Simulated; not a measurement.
# Ca2Cu4O6, r2SCAN: a self-consistent calculation at fixed positions

Program: an electronic-structure code (development build), plane waves with its own PAW datasets. The cell is disordered. It was generated, and needn't be a real material.

## Input

Lengths are in Å, energies in eV and positions fractional. Keys for the starting density, mixing and convergence are left out.

```yaml
crystal:
  lattice:
    - [5.633914, -0.02762, 0.861657]
    - [1.026671, 5.136793, 0.649276]
    - [1.522008, -0.295429, 5.398764]
  atoms:
    - { symbol: Ca, position: [0.168246, 0.543187, 0.060879] }
    - { symbol: Ca, position: [0.360709, 0.009402, 0.258608] }
    - { symbol: Cu, position: [0.642042, 0.731434, 0.796779] }
    - { symbol: Cu, position: [0.136633, 0.610066, 0.573717] }
    - { symbol: Cu, position: [0.814649, 0.950635, 0.345545] }
    - { symbol: Cu, position: [0.872515, 0.30616, 0.556264] }
    - { symbol: O, position: [0.763906, 0.410499, 0.027946] }
    - { symbol: O, position: [0.0903, 0.124243, 0.013751] }
    - { symbol: O, position: [0.393315, 0.089333, 0.655362] }
    - { symbol: O, position: [0.523453, 0.531071, 0.548403] }
    - { symbol: O, position: [0.139835, 0.920867, 0.77804] }
    - { symbol: O, position: [0.52108, 0.208475, 0.833054] }
kpoints:
  mp_grid: { grid: [4, 4, 4], shift: [0.5, 0.0, 0.5] }
magnetization:
  spin_polarized: false
scf:
  occupations: { method: methfessel_paxton, width: 0.0165 }
  lower_state_search: "off"
hamiltonian:
  pseudopotentials: { kind: paw }
  xc: r2scan
basis:
  ecutwfc: 500
```

## Result

- Free energy: -33563.0678 eV per cell, -2796.9223 eV per atom (its zero depends on the PAW datasets)
- Energy extrapolated to zero smearing: -33563.0678 eV per cell
- Valence electrons: 132
- k-points at the start of the run: 32
- Spin: not polarised

Electrons near each atom are the smooth valence density's integral over a sphere (radii in Å: Ca 1.40, Cu 1.40, O 0.95). The spheres may overlap, only waves up to 11 Å⁻¹ are summed, and the values aren't ionic charges.

| Atom | Electrons |
|---|---|
| Ca 1 | 8.56 |
| Ca 2 | 8.56 |
| Cu 3 | 18.42 |
| Cu 4 | 18.53 |
| Cu 5 | 18.35 |
| Cu 6 | 18.49 |
| O 7 | 5.39 |
| O 8 | 5.50 |
| O 9 | 5.46 |
| O 10 | 5.50 |
| O 11 | 5.49 |
| O 12 | 5.52 |

Long-wave Fourier components of the smooth valence density, as its integral over the cell times exp(-iG·r), in electrons:

| h k l | d, Å | Re | Im |
|---|---|---|---|
| 0 1 0 | 5.161 | -0.19 | 7.49 |
| 1 0 0 | 5.111 | 11.5 | 12.3 |
| 0 0 1 | 5.111 | -23.1 | 19.8 |
| 1 0 1 | 4.666 | -13.6 | -17.3 |
| 1 1 0 | 3.994 | -2.09 | -0.83 |
| 1 1 1 | 3.852 | 7.13 | -15.7 |
| 0 1 1 | 3.704 | -3.41 | -17.2 |
| 0 1 -1 | 3.563 | 11.1 | 18.4 |
| 1 -1 0 | 3.353 | -9.88 | 11.9 |
| 1 -1 1 | 3.170 | 23.7 | -13.8 |
| 1 0 -1 | 3.054 | -13.6 | 2.91 |
| 2 0 1 | 2.772 | 27.3 | -9.01 |
| 1 0 2 | 2.772 | 1.44 | -19.5 |
| 1 1 -1 | 2.726 | -23.0 | -6.94 |

This state isn't known to be the ground state.
